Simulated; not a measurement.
# FeO3La, r2SCAN: a self-consistent calculation at fixed positions

Program: an electronic-structure code (development build), plane waves with its own PAW datasets. The cell is a known structure type with other elements put in, at an estimated volume. It was generated, and needn't be a real material.

## Input

Lengths are in Å, energies in eV and positions fractional. Keys for the starting density, mixing and convergence are left out.

```yaml
crystal:
  lattice:
    - [4.02735099, 0.0, 0.0]
    - [0.0, 4.02735099, 0.0]
    - [0.0, 0.0, 4.02735099]
  atoms:
    - { symbol: Fe, position: [0.0, 0.0, 0.0], spin: 5.0 }
    - { symbol: O, position: [0.5, 0.0, 0.0] }
    - { symbol: O, position: [0.0, 0.5, 0.0] }
    - { symbol: O, position: [0.0, 0.0, 0.5] }
    - { symbol: La, position: [0.5, 0.5, 0.5] }
kpoints:
  mp_grid: { grid: [5, 5, 5], shift: [0.5, 0.5, 0.5] }
magnetization:
  spin_polarized: true
scf:
  occupations: { method: gaussian, width: 0.0223 }
hamiltonian:
  pseudopotentials: { kind: paw }
  xc: r2scan
basis:
  ecutwfc: 500
```

## Result

- Free energy: -12461.5580 eV per cell, -2492.3116 eV per atom (its zero depends on the PAW datasets)
- Energy extrapolated to zero smearing: -12461.5578 eV per cell
- Valence electrons: 45
- k-points at the start of the run: 63 (the crystal's symmetry wasn't imposed)
- Spin: collinear
- Total spin moment of the cell: about 4.8 μB

Electrons near each atom are the smooth valence density's integral over a sphere (radii in Å: Fe 1.40, O 0.95, La 1.40). The spheres may overlap, only waves up to 11 Å⁻¹ are summed, and the values aren't ionic charges. The spin moments are the program's own, from other spheres that don't overlap.

| Atom | Electrons | Spin moment, μB |
|---|---|---|
| Fe 1 | 15.86 | 3.85 |
| O 2 | 5.70 | 0.21 |
| O 3 | 5.70 | 0.21 |
| O 4 | 5.70 | 0.21 |
| La 5 | 7.95 | -0.01 |

Long-wave Fourier components of the smooth valence density, as the integral over the cell of the density times exp(-iG·r), in electrons:

| h k l | d, Å | Re | Im |
|---|---|---|---|
| 0 0 1 | 4.027 | 12.1 | 0.00 |
| 0 1 0 | 4.027 | 12.2 | 0.00 |
| 1 0 0 | 4.027 | 12.1 | 0.00 |
| 0 1 1 | 2.848 | 10.1 | 0.00 |
| 0 1 -1 | 2.848 | 10.1 | 0.00 |
| 1 0 1 | 2.848 | 10.1 | 0.00 |
| 1 0 -1 | 2.848 | 10.1 | 0.00 |
| 1 1 0 | 2.848 | 10.1 | 0.00 |
| 1 -1 0 | 2.848 | 10.1 | 0.00 |
| 1 1 1 | 2.325 | -3.83 | 0.00 |
| 1 1 -1 | 2.325 | -3.83 | 0.00 |
| 1 -1 1 | 2.325 | -3.83 | 0.00 |
| 1 -1 -1 | 2.325 | -3.83 | 0.00 |
| 0 0 2 | 2.014 | 19.0 | 0.00 |

This state isn't known to be the ground state.
